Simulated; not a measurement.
# NbBa15O16, r2SCAN: a self-consistent calculation at fixed positions

Program: an electronic-structure code (development build), plane waves with its own PAW datasets. The cell is a crystal's, with a point defect. It was generated, and needn't be a real material.

## Input

Lengths are in Å, energies in eV and positions fractional. Keys for the starting density, mixing and convergence are left out.

```yaml
crystal:
  lattice:
    - [-5.50231952, 5.50231952, 5.50231952]
    - [5.50231952, -5.50231952, 5.50231952]
    - [5.50231952, 5.50231952, -5.50231952]
  atoms:
    - { symbol: Nb, position: [0.0, 0.0, 0.0], spin: 2.0 }
    - { symbol: Ba, position: [0.0, 0.25, 0.75] }
    - { symbol: Ba, position: [0.0, 0.5, 0.5] }
    - { symbol: Ba, position: [0.0, 0.75, 0.25] }
    - { symbol: Ba, position: [0.25, 0.0, 0.75] }
    - { symbol: Ba, position: [0.25, 0.25, 0.5] }
    - { symbol: Ba, position: [0.25, 0.5, 0.25] }
    - { symbol: Ba, position: [0.25, 0.75, 0.0] }
    - { symbol: Ba, position: [0.5, 0.0, 0.5] }
    - { symbol: Ba, position: [0.5, 0.25, 0.25] }
    - { symbol: Ba, position: [0.5, 0.5, 0.0] }
    - { symbol: Ba, position: [0.5, 0.75, 0.75] }
    - { symbol: Ba, position: [0.75, 0.0, 0.25] }
    - { symbol: Ba, position: [0.75, 0.25, 0.0] }
    - { symbol: Ba, position: [0.75, 0.5, 0.75] }
    - { symbol: Ba, position: [0.75, 0.75, 0.5] }
    - { symbol: O, position: [0.5, 0.5, 0.5] }
    - { symbol: O, position: [0.5, 0.75, 0.25] }
    - { symbol: O, position: [0.5, 0.0, 0.0] }
    - { symbol: O, position: [0.5, 0.25, 0.75] }
    - { symbol: O, position: [0.75, 0.5, 0.25] }
    - { symbol: O, position: [0.75022838, 0.75022838, 0.0] }
    - { symbol: O, position: [0.75022838, 0.0, 0.75022838] }
    - { symbol: O, position: [0.75, 0.25, 0.5] }
    - { symbol: O, position: [0.0, 0.5, 0.0] }
    - { symbol: O, position: [0.0, 0.75022838, 0.75022838] }
    - { symbol: O, position: [0.0, 0.0, 0.5] }
    - { symbol: O, position: [0.0, 0.24977162, 0.24977162] }
    - { symbol: O, position: [0.25, 0.5, 0.75] }
    - { symbol: O, position: [0.25, 0.75, 0.5] }
    - { symbol: O, position: [0.24977162, 0.0, 0.24977162] }
    - { symbol: O, position: [0.24977162, 0.24977162, 0.0] }
kpoints:
  mp_grid: { grid: [3, 3, 3], shift: [0.0, 0.0, 0.0] }
magnetization:
  spin_polarized: true
scf:
  occupations: { method: fermi_dirac, width: 0.0136 }
hamiltonian:
  pseudopotentials: { kind: paw }
  xc: r2scan
basis:
  ecutwfc: 500
total_charge: 1
```

## Result

- Free energy: -103178.7572 eV per cell, -3224.3362 eV per atom (its zero depends on the PAW datasets)
- Energy extrapolated to zero smearing: -103178.7572 eV per cell
- Valence electrons: 258
- k-points at the start of the run: 14 (the crystal's symmetry wasn't imposed)
- Spin: collinear

Electrons near each atom are the smooth valence density's integral over a sphere (radii in Å: Nb 1.40, Ba 1.40, O 0.95). The spheres may overlap, only waves up to 11 Å⁻¹ are summed, and the values aren't ionic charges. The spin moments are the program's own, from other spheres that don't overlap.

| Atom | Electrons | Spin moment, μB |
|---|---|---|
| Nb 1 | 10.63 | 1.58 |
| Ba 2 | 7.41 | 0.00 |
| Ba 3 | 7.40 | 0.00 |
| Ba 4 | 7.41 | 0.00 |
| Ba 5 | 7.41 | 0.00 |
| Ba 6 | 7.41 | 0.00 |
| Ba 7 | 7.41 | 0.00 |
| Ba 8 | 7.41 | 0.00 |
| Ba 9 | 7.40 | 0.00 |
| Ba 10 | 7.41 | 0.00 |
| Ba 11 | 7.40 | 0.00 |
| Ba 12 | 7.41 | 0.00 |
| Ba 13 | 7.41 | 0.00 |
| Ba 14 | 7.41 | 0.00 |
| Ba 15 | 7.41 | 0.00 |
| Ba 16 | 7.41 | 0.00 |
| O 17 | 5.62 | 0.00 |
| O 18 | 5.62 | 0.00 |
| O 19 | 5.62 | 0.00 |
| O 20 | 5.62 | 0.00 |
| O 21 | 5.62 | 0.00 |
| O 22 | 5.57 | -0.04 |
| O 23 | 5.57 | -0.04 |
| O 24 | 5.62 | 0.00 |
| O 25 | 5.62 | 0.00 |
| O 26 | 5.57 | -0.04 |
| O 27 | 5.62 | 0.00 |
| O 28 | 5.57 | -0.04 |
| O 29 | 5.62 | 0.00 |
| O 30 | 5.62 | 0.00 |
| O 31 | 5.57 | -0.04 |
| O 32 | 5.57 | -0.04 |

Long-wave Fourier components of the smooth valence density, as its integral over the cell times exp(-iG·r), in electrons:

| h k l | d, Å | Re | Im |
|---|---|---|---|
| 0 0 1 | 7.782 | 3.13 | 0.00 |
| 0 1 0 | 7.782 | 3.15 | 0.00 |
| 0 1 -1 | 7.782 | 3.15 | 0.00 |
| 1 0 0 | 7.782 | 3.13 | 0.00 |
| 1 0 -1 | 7.782 | 3.13 | 0.00 |
| 1 -1 0 | 7.782 | 3.15 | 0.00 |
| 1 1 -1 | 5.502 | 3.01 | 0.00 |
| 1 -1 1 | 5.502 | 3.01 | 0.00 |
| 1 -1 -1 | 5.502 | 3.01 | 0.00 |
| 0 1 1 | 4.493 | 3.45 | 0.00 |
| 0 1 -2 | 4.493 | 3.45 | 0.00 |
| 0 2 -1 | 4.493 | 3.49 | 0.00 |
| 1 0 1 | 4.493 | 3.42 | 0.00 |
| 1 0 -2 | 4.493 | 3.42 | 0.00 |

This state isn't known to be the ground state.
